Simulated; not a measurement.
# SiF4, PBE: a self-consistent calculation at fixed positions

Program: an electronic-structure code (development build), plane waves with its own PAW datasets. The cell matches entry 1010134 of the Crystallography Open Database, at 0.974 times its volume per atom.

## Input

Lengths are in Å, energies in eV and positions fractional. Keys for the starting density, mixing and convergence are left out.

```yaml
crystal:
  lattice:
    - [-2.681634, 2.681634, 2.681634]
    - [2.681634, -2.681634, 2.681634]
    - [2.681634, 2.681634, -2.681634]
  atoms:
    - { symbol: Si, position: [0.0, 0.0, 0.0] }
    - { symbol: F, position: [0.344, 0.344, 0.344] }
    - { symbol: F, position: [0.656, 0.0, 0.0] }
    - { symbol: F, position: [0.0, 0.0, 0.656] }
    - { symbol: F, position: [0.0, 0.656, 0.0] }
kpoints:
  mp_grid: { grid: [5, 5, 5], shift: [0.0, 0.0, 0.0] }
magnetization:
  spin_polarized: false
scf:
  occupations: { method: fermi_dirac }
  lower_state_search: "off"
hamiltonian:
  pseudopotentials: { kind: paw }
  xc: pbe
basis:
  ecutwfc: 420
```

## Result

- Free energy: -3873.8354 eV per cell, -774.7671 eV per atom (its zero depends on the PAW datasets)
- Energy extrapolated to zero smearing: -3873.8354 eV per cell
- Valence electrons: 32
- k-points at the start of the run: 10
- Spin: not polarised

Electrons near each atom are the smooth valence density's integral over a sphere (radii in Å: Si 1.40, F 0.96). The spheres may overlap, only waves up to 11 Å⁻¹ are summed, and the values aren't ionic charges.

| Atom | Electrons |
|---|---|
| Si 1 | 7.89 |
| F 2 | 6.79 |
| F 3 | 6.79 |
| F 4 | 6.79 |
| F 5 | 6.79 |

Long-wave Fourier components of the smooth valence density, as its integral over the cell times exp(-iG·r), in electrons:

| h k l | d, Å | Re | Im |
|---|---|---|---|
| 0 0 1 | 3.792 | 6.73 | 0.00 |
| 0 1 0 | 3.792 | 6.73 | 0.00 |
| 0 1 -1 | 3.792 | 6.73 | 0.00 |
| 1 0 0 | 3.792 | 6.73 | 0.00 |
| 1 0 -1 | 3.792 | 6.73 | 0.00 |
| 1 -1 0 | 3.792 | 6.73 | 0.00 |
| 1 1 -1 | 2.682 | -10.7 | 0.00 |
| 1 -1 1 | 2.682 | -10.7 | 0.00 |
| 1 -1 -1 | 2.682 | -10.7 | 0.00 |
| 0 1 1 | 2.189 | -1.93 | 11.4 |
| 0 1 -2 | 2.189 | -1.93 | 11.4 |
| 0 2 -1 | 2.189 | -1.93 | -11.4 |
| 1 0 1 | 2.189 | -1.93 | 11.4 |
| 1 0 -2 | 2.189 | -1.93 | 11.4 |

This state isn't known to be the ground state.
